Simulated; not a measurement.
# Zr2O8Si2, PBE: a self-consistent calculation at fixed positions

Program: an electronic-structure code (development build), plane waves with its own PAW datasets. The cell is a known structure type with other elements put in, then strained and with its atoms displaced. It was generated, and needn't be a real material.

## Input

Lengths are in Å, energies in eV and positions fractional. Keys for the starting density, mixing and convergence are left out.

```yaml
crystal:
  lattice:
    - [-0.013436, 4.871934, 0.011173]
    - [4.915272, -0.013436, 0.01306]
    - [2.43676, 2.417137, -5.282107]
  atoms:
    - { symbol: Zr, position: [0.513079, 0.497306, 0.017472] }
    - { symbol: Zr, position: [0.24594, 0.744581, 0.510305] }
    - { symbol: O, position: [0.26951, 0.370164, 0.83525] }
    - { symbol: O, position: [0.088734, 0.149303, 0.355783] }
    - { symbol: O, position: [0.912804, 0.832534, 0.853788] }
    - { symbol: O, position: [0.572553, 0.497653, 0.335266] }
    - { symbol: O, position: [0.461529, 0.925619, 0.677929] }
    - { symbol: O, position: [0.72243, 0.118978, 0.126052] }
    - { symbol: O, position: [0.826317, 0.456959, 0.625964] }
    - { symbol: O, position: [0.20783, 0.78379, 0.16056] }
    - { symbol: Si, position: [0.981861, 0.953901, 0.997092] }
    - { symbol: Si, position: [0.768743, 0.261654, 0.513523] }
kpoints:
  mp_grid: { grid: [4, 4, 4], shift: [0.0, 0.5, 0.5] }
magnetization:
  spin_polarized: false
scf:
  occupations: { method: fermi_dirac }
  lower_state_search: "off"
hamiltonian:
  pseudopotentials: { kind: paw }
  xc: pbe
basis:
  ecutwfc: 420
```

## Result

- Free energy: -14190.6429 eV per cell, -1182.5536 eV per atom (its zero depends on the PAW datasets)
- Energy extrapolated to zero smearing: -14190.6429 eV per cell
- Valence electrons: 80
- k-points at the start of the run: 32
- Spin: not polarised

Electrons near each atom are the smooth valence density's integral over a sphere (radii in Å: Zr 1.40, O 0.95, Si 1.40). The spheres may overlap, only waves up to 11 Å⁻¹ are summed, and the values aren't ionic charges.

| Atom | Electrons |
|---|---|
| Zr 1 | 10.03 |
| Zr 2 | 10.04 |
| O 3 | 5.69 |
| O 4 | 5.80 |
| O 5 | 6.09 |
| O 6 | 5.79 |
| O 7 | 5.73 |
| O 8 | 5.85 |
| O 9 | 5.98 |
| O 10 | 5.78 |
| Si 11 | 6.93 |
| Si 12 | 6.18 |

Long-wave Fourier components of the smooth valence density, as the integral over the cell of the density times exp(-iG·r), in electrons:

| h k l | d, Å | Re | Im |
|---|---|---|---|
| 0 0 1 | 5.294 | 0.47 | 0.17 |
| 0 1 0 | 4.467 | -5.22 | 5.47 |
| 0 1 1 | 4.449 | -3.84 | -3.25 |
| 1 0 0 | 4.434 | -4.32 | -4.76 |
| 1 0 1 | 4.418 | -4.02 | 5.82 |
| 1 -1 0 | 3.470 | 0.74 | -2.35 |
| 1 1 1 | 3.451 | -0.86 | -0.44 |
| 1 -1 1 | 2.903 | 12.3 | 0.28 |
| 1 -1 -1 | 2.901 | 11.2 | 3.67 |
| 1 1 0 | 2.900 | 16.6 | -1.56 |
| 1 1 2 | 2.882 | 7.62 | -2.67 |
| 0 1 -1 | 2.874 | 2.89 | -0.38 |
| 1 0 -1 | 2.865 | -2.47 | 2.67 |
| 0 1 2 | 2.860 | -0.94 | -0.23 |

This state isn't known to be the ground state.
